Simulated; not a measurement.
# Mg4La6Au2, r2SCAN: a self-consistent calculation at fixed positions

Program: an electronic-structure code (development build), plane waves with its own PAW datasets. The cell is a known structure type with other elements put in, at an estimated volume. It was generated, and needn't be a real material.

## Input

Lengths are in Å, energies in eV and positions fractional. Keys for the starting density, mixing and convergence are left out.

```yaml
crystal:
  lattice:
    - [3.989961, 2.303605, 5.817534]
    - [-3.989961, 2.303605, 5.817534]
    - [0.0, -4.607209, 5.817534]
  atoms:
    - { symbol: Mg, position: [0.138, 0.138, 0.138] }
    - { symbol: Mg, position: [0.362, 0.362, 0.362] }
    - { symbol: Mg, position: [0.862, 0.862, 0.862] }
    - { symbol: Mg, position: [0.638, 0.638, 0.638] }
    - { symbol: La, position: [0.97, 0.53, 0.25] }
    - { symbol: La, position: [0.25, 0.97, 0.53] }
    - { symbol: La, position: [0.53, 0.25, 0.97] }
    - { symbol: La, position: [0.03, 0.47, 0.75] }
    - { symbol: La, position: [0.75, 0.03, 0.47] }
    - { symbol: La, position: [0.47, 0.75, 0.03] }
    - { symbol: Au, position: [0.0, 0.0, 0.0] }
    - { symbol: Au, position: [0.5, 0.5, 0.5] }
kpoints:
  mp_grid: { grid: [3, 3, 3], shift: [0.0, 0.0, 0.0] }
magnetization:
  spin_polarized: false
scf:
  occupations: { method: fermi_dirac }
  lower_state_search: "off"
hamiltonian:
  pseudopotentials: { kind: paw }
  xc: r2scan
basis:
  ecutwfc: 500
```

## Result

- Free energy: -71617.0075 eV per cell, -5968.0840 eV per atom (its zero depends on the PAW datasets)
- Energy extrapolated to zero smearing: -71616.7619 eV per cell
- Valence electrons: 144
- k-points at the start of the run: 6
- Spin: not polarised

Electrons near each atom are the smooth valence density's integral over a sphere (radii in Å: Mg 1.40, La 1.40, Au 1.40). The spheres may overlap, only waves up to 11 Å⁻¹ are summed, and the values aren't ionic charges.

| Atom | Electrons |
|---|---|
| Mg 1 | 9.42 |
| Mg 2 | 9.42 |
| Mg 3 | 9.42 |
| Mg 4 | 9.42 |
| La 5 | 8.30 |
| La 6 | 8.30 |
| La 7 | 8.30 |
| La 8 | 8.30 |
| La 9 | 8.30 |
| La 10 | 8.30 |
| Au 11 | 18.05 |
| Au 12 | 18.05 |

Long-wave Fourier components of the smooth valence density, as its integral over the cell times exp(-iG·r), in electrons:

| h k l | d, Å | Re | Im |
|---|---|---|---|
| 0 1 1 | 5.418 | 17.1 | 0.00 |
| 1 0 1 | 5.418 | 17.1 | 0.00 |
| 1 1 0 | 5.418 | 17.1 | 0.00 |
| 1 0 -1 | 3.990 | 45.3 | 0.00 |
| 0 1 -1 | 3.990 | 45.3 | 0.00 |
| 1 -1 0 | 3.990 | 45.3 | 0.00 |
| 1 1 2 | 3.689 | 4.76 | 0.00 |
| 2 1 1 | 3.689 | 4.76 | 0.00 |
| 1 2 1 | 3.689 | 4.76 | 0.00 |
| 0 1 2 | 3.290 | 21.3 | 0.00 |
| 1 0 2 | 3.290 | -21.3 | 0.00 |
| 2 0 1 | 3.290 | 21.3 | 0.00 |
| 0 2 1 | 3.290 | -21.3 | 0.00 |
| 2 1 0 | 3.290 | -21.3 | 0.00 |

This state isn't known to be the ground state.
